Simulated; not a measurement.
# Er3Tl2NiBe3, PBE +U: a self-consistent calculation at fixed positions

Program: an electronic-structure code (development build), plane waves with its own PAW datasets. The cell is a known structure type with other elements put in, at an estimated volume. It was generated, and needn't be a real material.

## Input

Lengths are in Å, energies in eV and positions fractional. Keys for the starting density, mixing and convergence are left out.

```yaml
crystal:
  lattice:
    - [6.83431203, 0.0, 0.0]
    - [-3.41715552, 5.91868741, 0.0]
    - [0.0, 0.0, 4.14697554]
  atoms:
    - { symbol: Er, position: [0.0, 0.40859, 0.5], spin: 3.0 }
    - { symbol: Er, position: [0.40859, 0.0, 0.5], spin: -3.0 }
    - { symbol: Er, position: [0.59141, 0.59141, 0.5], spin: 3.0 }
    - { symbol: Tl, position: [0.6667, 0.3333, 0.0] }
    - { symbol: Tl, position: [0.3333, 0.6667, 0.0] }
    - { symbol: Ni, position: [0.0, 0.0, 0.5], spin: -2.0 }
    - { symbol: Be, position: [0.7666, 0.0, 0.0] }
    - { symbol: Be, position: [0.2334, 0.2334, 0.0] }
    - { symbol: Be, position: [0.0, 0.7666, 0.0] }
kpoints:
  mp_grid: { grid: [3, 3, 4], shift: [0.0, 0.0, 0.5] }
magnetization:
  spin_polarized: true
scf:
  occupations: { method: fermi_dirac }
hamiltonian:
  pseudopotentials: { kind: paw }
  xc: pbe
  hubbard:
    projectors: all-electron-ortho-atomic
    sites:
      - { species: Er, l: f, u_eff: 5.34 }
      - { species: Ni, l: d, u_eff: 6.31 }
basis:
  ecutwfc: 420
```

## Result

- Free energy: -65263.0592 eV per cell, -7251.4510 eV per atom (its zero depends on the PAW datasets)
- Energy extrapolated to zero smearing: -65262.9968 eV per cell
- Valence electrons: 116
- k-points at the start of the run: 18 (the crystal's symmetry wasn't imposed)
- Spin: collinear
- Total spin moment of the cell: about 2.0 μB

Electrons near each atom are the smooth valence density's integral over a sphere (radii in Å: Er 1.40, Tl 1.40, Ni 1.38, Be 1.31). The spheres may overlap, only waves up to 11 Å⁻¹ are summed, and the values aren't ionic charges. The spin moments are the program's own, from other spheres that don't overlap.

| Atom | Electrons | Spin moment, μB |
|---|---|---|
| Er 1 | 19.90 | 3.02 |
| Er 2 | 19.90 | -3.02 |
| Er 3 | 19.90 | 3.02 |
| Tl 4 | 11.71 | 0.00 |
| Tl 5 | 11.71 | 0.00 |
| Ni 6 | 17.42 | -0.99 |
| Be 7 | 1.61 | 0.00 |
| Be 8 | 1.61 | 0.00 |
| Be 9 | 1.61 | 0.00 |

Long-wave Fourier components of the smooth valence density, as its integral over the cell times exp(-iG·r), in electrons:

| h k l | d, Å | Re | Im |
|---|---|---|---|
| 1 0 0 | 5.919 | -5.54 | 0.00 |
| 1 -1 0 | 5.919 | -5.55 | 0.00 |
| 0 1 0 | 5.919 | -5.54 | 0.00 |
| 0 0 1 | 4.147 | -45.4 | 0.00 |
| 2 -1 0 | 3.417 | 9.93 | 29.6 |
| 1 1 0 | 3.417 | 9.93 | -29.6 |
| 1 -2 0 | 3.417 | 9.93 | -29.6 |
| 1 0 1 | 3.396 | -10.8 | 0.00 |
| 1 0 -1 | 3.396 | -10.8 | 0.00 |
| 1 -1 1 | 3.396 | -10.8 | 0.00 |
| 1 -1 -1 | 3.396 | -10.8 | 0.00 |
| 0 1 1 | 3.396 | -10.8 | 0.00 |
| 0 1 -1 | 3.396 | -10.8 | 0.00 |
| 2 0 0 | 2.959 | 31.9 | 0.00 |

This state isn't known to be the ground state. An open f shell has many self-consistent states, and a run often ends in a higher one.
